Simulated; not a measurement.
# Ca2Ge2Au2, a composed functional: a self-consistent calculation at fixed positions

Program: an electronic-structure code (development build), plane waves with its own PAW datasets. The cell is a known structure type with other elements put in, at an estimated volume. It was generated, and needn't be a real material.

## Input

Lengths are in Å, energies in eV and positions fractional. Keys for the starting density, mixing and convergence are left out.

```yaml
crystal:
  lattice:
    - [-2.255783, 3.692301, 3.841768]
    - [4.511565, 0.0, 0.0]
    - [2.255783, 3.692301, -3.841768]
  atoms:
    - { symbol: Ca, position: [0.5913, 0.5913, 0.4087] }
    - { symbol: Ca, position: [0.2201, 0.7201, 0.7799] }
    - { symbol: Ge, position: [0.64643, 0.32323, 0.99997] }
    - { symbol: Ge, position: [3.0e-05, 0.32323, 0.35357] }
    - { symbol: Au, position: [0.2028, 0.0, 0.2028] }
    - { symbol: Au, position: [0.7972, 0.0, 0.7972] }
kpoints:
  mp_grid: { grid: [2, 3, 2], shift: [0, 0, 0] }
magnetization:
  spin_polarized: false
scf:
  occupations: { method: gaussian, width: 0.1722 }
hamiltonian:
  pseudopotentials: { kind: paw }
  xc: { preset: r2scan0, exx: 0.31 }
basis:
  ecutwfc: 500
```

## Result

The hybrid ran on the mesh above. Its free energy and density were then corrected to a 4×5×4 mesh, by adding the change that an r2SCAN run showed between the two meshes.

- Free energy: -38570.3431 eV per cell, -6428.3905 eV per atom (its zero depends on the PAW datasets)
- Valence electrons: 86
- k-points at the start of the run: 6
- Spin: not polarised

Electrons near each atom are the smooth valence density's integral over a sphere (radii in Å: Ca 1.40, Ge 1.40, Au 1.40). The spheres may overlap, only waves up to 11 Å⁻¹ are summed, and the values aren't ionic charges.

| Atom | Electrons |
|---|---|
| Ca 1 | 8.43 |
| Ca 2 | 8.38 |
| Ge 3 | 13.02 |
| Ge 4 | 13.02 |
| Au 5 | 18.00 |
| Au 6 | 18.00 |

Long-wave Fourier components of the smooth valence density, as its integral over the cell times exp(-iG·r), in electrons:

| h k l | d, Å | Re | Im |
|---|---|---|---|
| 0 0 1 | 5.324 | 9.14 | -6.30 |
| 1 0 0 | 5.324 | 9.14 | 6.30 |
| 0 1 0 | 3.890 | 11.7 | -9.48 |
| 1 -1 -1 | 3.890 | 11.6 | -9.43 |
| 1 -1 0 | 3.850 | -1.58 | -0.01 |
| 0 1 1 | 3.850 | -1.58 | 0.01 |
| 1 0 -1 | 3.842 | 11.4 | 8.81 |
| 1 0 1 | 3.692 | -23.1 | 0.00 |
| 0 1 -1 | 2.719 | 17.9 | -9.20 |
| 1 -1 -2 | 2.719 | 18.0 | -9.24 |
| 2 -1 -1 | 2.719 | 18.0 | -9.24 |
| 1 1 0 | 2.719 | 17.9 | -9.20 |
| 0 1 2 | 2.678 | -17.7 | -17.5 |
| 2 -1 0 | 2.678 | -17.7 | 17.5 |

This state isn't known to be the ground state.
